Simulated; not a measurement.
# La2O3, r2SCAN: a self-consistent calculation at fixed positions

Program: an electronic-structure code (development build), plane waves with its own PAW datasets. The cell is disordered. It was generated, and needn't be a real material.

## Input

Lengths are in Å, energies in eV and positions fractional. Keys for the starting density, mixing and convergence are left out.

```yaml
crystal:
  lattice:
    - [4.284849, -0.746004, -0.135728]
    - [-0.613302, 4.927478, -0.964444]
    - [-0.603281, 0.411671, 4.486772]
  atoms:
    - { symbol: La, position: [0.37796, 0.396995, 0.114624] }
    - { symbol: La, position: [0.825409, 0.839408, 0.71581] }
    - { symbol: O, position: [0.209816, 0.555484, 0.600311] }
    - { symbol: O, position: [0.80182, 0.124798, 0.208265] }
    - { symbol: O, position: [0.407577, 0.898558, 0.035976] }
kpoints:
  mp_grid: { grid: [5, 4, 4], shift: [0.0, 0.0, 0.0] }
magnetization:
  spin_polarized: false
scf:
  occupations: { method: methfessel_paxton, width: 0.0434 }
  lower_state_search: "off"
hamiltonian:
  pseudopotentials: { kind: paw }
  xc: r2scan
basis:
  ecutwfc: 500
```

## Result

- Free energy: -14237.1074 eV per cell, -2847.4215 eV per atom (its zero depends on the PAW datasets)
- Energy extrapolated to zero smearing: -14237.1074 eV per cell
- Valence electrons: 40
- k-points at the start of the run: 42
- Spin: not polarised

Electrons near each atom are the smooth valence density's integral over a sphere (radii in Å: La 1.40, O 0.95). The spheres may overlap, only waves up to 11 Å⁻¹ are summed, and the values aren't ionic charges.

| Atom | Electrons |
|---|---|
| La 1 | 8.22 |
| La 2 | 8.19 |
| O 3 | 5.59 |
| O 4 | 5.55 |
| O 5 | 5.60 |

Long-wave Fourier components of the smooth valence density, as its integral over the cell times exp(-iG·r), in electrons:

| h k l | d, Å | Re | Im |
|---|---|---|---|
| 0 1 0 | 4.807 | 1.17 | 3.01 |
| 0 0 1 | 4.429 | 5.78 | -1.16 |
| 1 0 0 | 4.084 | -2.87 | -2.02 |
| 1 -1 0 | 3.712 | 0.61 | 10.3 |
| 0 1 -1 | 3.514 | 15.0 | -0.92 |
| 1 0 -1 | 3.376 | -7.81 | -5.53 |
| 0 1 1 | 3.049 | -3.56 | -4.25 |
| 1 -1 -1 | 2.966 | -2.29 | -4.20 |
| 1 -1 1 | 2.737 | 0.78 | 0.92 |
| 1 1 0 | 2.733 | 1.73 | 8.26 |
| 1 0 1 | 2.731 | -4.87 | 2.79 |
| 1 1 -1 | 2.596 | 2.17 | 0.02 |
| 1 -2 0 | 2.413 | -4.00 | 0.61 |
| 0 2 0 | 2.403 | 3.51 | 2.24 |

This state isn't known to be the ground state.
